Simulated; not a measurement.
# P4Si2Mg2, PBE: a self-consistent calculation at fixed positions

Program: an electronic-structure code (development build), plane waves with its own PAW datasets. The cell is strained, with displaced atoms. It was generated, and needn't be a real material.

## Input

Lengths are in Å, energies in eV and positions fractional. Keys for the starting density, mixing and convergence are left out.

```yaml
crystal:
  lattice:
    - [-0.054, 5.492704, 0.02006]
    - [5.563267, -0.054, 0.030076]
    - [2.728128, 2.701674, -4.88378]
  atoms:
    - { symbol: P, position: [0.67143, 0.141696, 0.242229] }
    - { symbol: P, position: [0.873574, 0.932991, 0.738966] }
    - { symbol: P, position: [0.084159, 0.601419, 0.231611] }
    - { symbol: P, position: [0.390498, 0.31988, 0.748901] }
    - { symbol: Si, position: [0.011587, 0.988856, 0.02491] }
    - { symbol: Si, position: [0.749855, 0.265452, 0.505429] }
    - { symbol: Mg, position: [0.267027, 0.752176, 0.488895] }
    - { symbol: Mg, position: [0.466315, 0.493883, 0.010234] }
kpoints:
  mp_grid: { grid: [4, 4, 4], shift: [0.0, 0.5, 0.0] }
magnetization:
  spin_polarized: false
scf:
  occupations: { method: fermi_dirac, width: 0.0341 }
  lower_state_search: "off"
hamiltonian:
  pseudopotentials: { kind: paw }
  xc: pbe
basis:
  ecutwfc: 420
```

## Result

- Free energy: -8143.7332 eV per cell, -1017.9667 eV per atom (its zero depends on the PAW datasets)
- Energy extrapolated to zero smearing: -8143.7332 eV per cell
- Valence electrons: 48
- k-points at the start of the run: 32
- Spin: not polarised

Electrons near each atom are the smooth valence density's integral over a sphere (radii in Å: P 1.39, Si 1.40, Mg 1.40). The spheres may overlap, only waves up to 11 Å⁻¹ are summed, and the values aren't ionic charges.

| Atom | Electrons |
|---|---|
| P 1 | 4.85 |
| P 2 | 4.79 |
| P 3 | 5.12 |
| P 4 | 5.06 |
| Si 5 | 3.88 |
| Si 6 | 4.35 |
| Mg 7 | 9.07 |
| Mg 8 | 9.35 |

Long-wave Fourier components of the smooth valence density, as its integral over the cell times exp(-iG·r), in electrons:

| h k l | d, Å | Re | Im |
|---|---|---|---|
| 0 0 1 | 4.909 | 0.27 | -1.35 |
| 0 1 0 | 4.862 | -5.07 | 3.52 |
| 0 1 1 | 4.817 | -4.65 | -3.73 |
| 1 0 0 | 4.808 | -5.69 | -6.33 |
| 1 0 1 | 4.778 | -4.67 | 2.50 |
| 1 -1 0 | 3.947 | -0.53 | 1.71 |
| 1 1 1 | 3.870 | -0.47 | 2.34 |
| 1 -1 1 | 3.079 | 16.4 | 7.92 |
| 1 -1 -1 | 3.072 | 15.5 | -6.96 |
| 1 1 0 | 3.058 | 16.4 | 8.17 |
| 1 1 2 | 3.020 | 16.9 | -6.56 |
| 0 1 -1 | 2.834 | -7.46 | -7.62 |
| 1 0 -1 | 2.820 | -5.03 | 4.87 |
| 0 1 2 | 2.807 | -7.42 | 7.56 |

This state isn't known to be the ground state.
